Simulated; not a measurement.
# NbCrF6, PBE with spin-orbit coupling: a self-consistent calculation at fixed positions

Program: an electronic-structure code (development build), plane waves with its own PAW datasets. The cell is strained, with displaced atoms. It was generated, and needn't be a real material.

## Input

Lengths are in Å, energies in eV and positions fractional. Keys for the starting density, mixing and convergence are left out.

```yaml
crystal:
  lattice:
    - [0.003258, 5.342138, 0.150969]
    - [5.416144, 0.003258, -0.031618]
    - [2.733821, 2.557526, -4.212582]
  atoms:
    - { symbol: Nb, position: [0.976337, 0.024378, 0.015749] }
    - { symbol: Cr, position: [0.495279, 0.479119, 0.007482] }
    - { symbol: F, position: [0.221107, 0.242196, 0.014107] }
    - { symbol: F, position: [0.245039, 0.784714, 0.992806] }
    - { symbol: F, position: [0.750622, 0.735052, 0.042123] }
    - { symbol: F, position: [0.761229, 0.260987, 0.016898] }
    - { symbol: F, position: [0.211904, 0.192358, 0.558695] }
    - { symbol: F, position: [0.781832, 0.783065, 0.452773] }
kpoints:
  mp_grid: { grid: [4, 4, 4], shift: [0.5, 0.5, 0.5] }
magnetization:
  noncollinear: true
  spin_orbit: true
scf:
  occupations: { method: gaussian, width: 0.0587 }
hamiltonian:
  pseudopotentials: { kind: paw_fr }
  xc: pbe
basis:
  ecutwfc: 420
```

## Result

- Free energy: -12781.7825 eV per cell, -1597.7228 eV per atom (its zero depends on the PAW datasets)
- Energy extrapolated to zero smearing: -12781.7695 eV per cell
- Valence electrons: 69
- k-points at the start of the run: 32
- Spin: spinor wavefunctions, with every site's spin moment under 0.01 μB

Electrons near each atom are the smooth valence density's integral over a sphere (radii in Å: Nb 1.40, Cr 1.40, F 0.96). The spheres may overlap, only waves up to 11 Å⁻¹ are summed, and the values aren't ionic charges.

| Atom | Electrons |
|---|---|
| Nb 1 | 13.33 |
| Cr 2 | 13.56 |
| F 3 | 6.89 |
| F 4 | 6.77 |
| F 5 | 6.79 |
| F 6 | 6.94 |
| F 7 | 6.72 |
| F 8 | 6.77 |

Long-wave Fourier components of the smooth valence density, as its integral over the cell times exp(-iG·r), in electrons:

| h k l | d, Å | Re | Im |
|---|---|---|---|
| 1 0 0 | 4.641 | 2.34 | 1.09 |
| 0 1 1 | 4.597 | -0.98 | -3.12 |
| 0 1 0 | 4.549 | 2.05 | -2.63 |
| 1 0 1 | 4.416 | 3.04 | 0.31 |
| 0 0 1 | 4.267 | 32.6 | -3.52 |
| 1 1 1 | 3.804 | 30.5 | -1.02 |
| 1 -1 0 | 3.798 | 30.5 | -0.65 |
| 1 -1 -1 | 2.906 | 4.67 | 2.65 |
| 1 1 0 | 2.885 | 6.17 | -2.90 |
| 1 1 2 | 2.797 | 4.81 | -1.27 |
| 1 -1 1 | 2.772 | 5.16 | -1.78 |
| 0 2 1 | 2.708 | 3.92 | 4.27 |
| 2 0 1 | 2.668 | 4.76 | 2.00 |
| 1 0 -1 | 2.570 | -8.46 | 0.47 |

A later search on this cell and these settings reached a state 209 meV per atom lower, so the state above isn't the ground state.
